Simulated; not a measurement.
# Bi2Se2Te, PBE: a self-consistent calculation at fixed positions

Program: an electronic-structure code (development build), plane waves with its own PAW datasets. The cell is strained, with displaced atoms. It was generated, and needn't be a real material.

## Input

Lengths are in Å, energies in eV and positions fractional. Keys for the starting density, mixing and convergence are left out.

```yaml
crystal:
  lattice:
    - [4.182206, 0.060106, 0.149511]
    - [-2.039049, 3.659321, -0.06431]
    - [-1.726608, 1.227744, 9.605817]
  atoms:
    - { symbol: Bi, position: [0.354949, 0.566691, 0.219105] }
    - { symbol: Bi, position: [0.570793, 0.350467, 0.793595] }
    - { symbol: Se, position: [0.205386, 0.798474, 0.63592] }
    - { symbol: Se, position: [0.714743, 0.126555, 0.33003] }
    - { symbol: Te, position: [0.940953, 0.908883, 0.963965] }
kpoints:
  mp_grid: { grid: [5, 5, 2], shift: [0.5, 0.0, 0.5] }
magnetization:
  spin_polarized: false
scf:
  occupations: { method: cold, width: 0.0161 }
  lower_state_search: "off"
hamiltonian:
  pseudopotentials: { kind: paw }
  xc: pbe
basis:
  ecutwfc: 420
```

## Result

- Free energy: -42711.0337 eV per cell, -8542.2067 eV per atom (its zero depends on the PAW datasets)
- Energy extrapolated to zero smearing: -42711.0337 eV per cell
- Valence electrons: 78
- k-points at the start of the run: 25
- Spin: not polarised

Electrons near each atom are the smooth valence density's integral over a sphere (radii in Å: Bi 1.40, Se 1.40, Te 1.40). The spheres may overlap, only waves up to 11 Å⁻¹ are summed, and the values aren't ionic charges.

| Atom | Electrons |
|---|---|
| Bi 1 | 12.80 |
| Bi 2 | 12.80 |
| Se 3 | 14.94 |
| Se 4 | 15.13 |
| Te 5 | 14.20 |

Long-wave Fourier components of the smooth valence density, as its integral over the cell times exp(-iG·r), in electrons:

| h k l | d, Å | Re | Im |
|---|---|---|---|
| 0 0 1 | 9.658 | 3.62 | 1.32 |
| 0 0 2 | 4.829 | -17.6 | 5.05 |
| 1 0 0 | 3.677 | -3.37 | 0.77 |
| 0 1 0 | 3.657 | 7.27 | 5.08 |
| 0 1 1 | 3.578 | -7.50 | 1.31 |
| 1 -1 -1 | 3.536 | -5.81 | -4.72 |
| 1 -1 0 | 3.533 | -5.86 | -2.56 |
| 1 0 -1 | 3.510 | -1.79 | 0.76 |
| 1 0 1 | 3.368 | 12.5 | 9.71 |
| 0 1 -1 | 3.281 | 5.92 | 0.65 |
| 0 0 3 | 3.220 | 17.7 | 14.5 |
| 1 -1 -2 | 3.143 | 14.9 | -9.99 |
| 1 -1 1 | 3.136 | 46.7 | 1.66 |
| 0 1 2 | 3.117 | 33.3 | 17.3 |

This state isn't known to be the ground state.
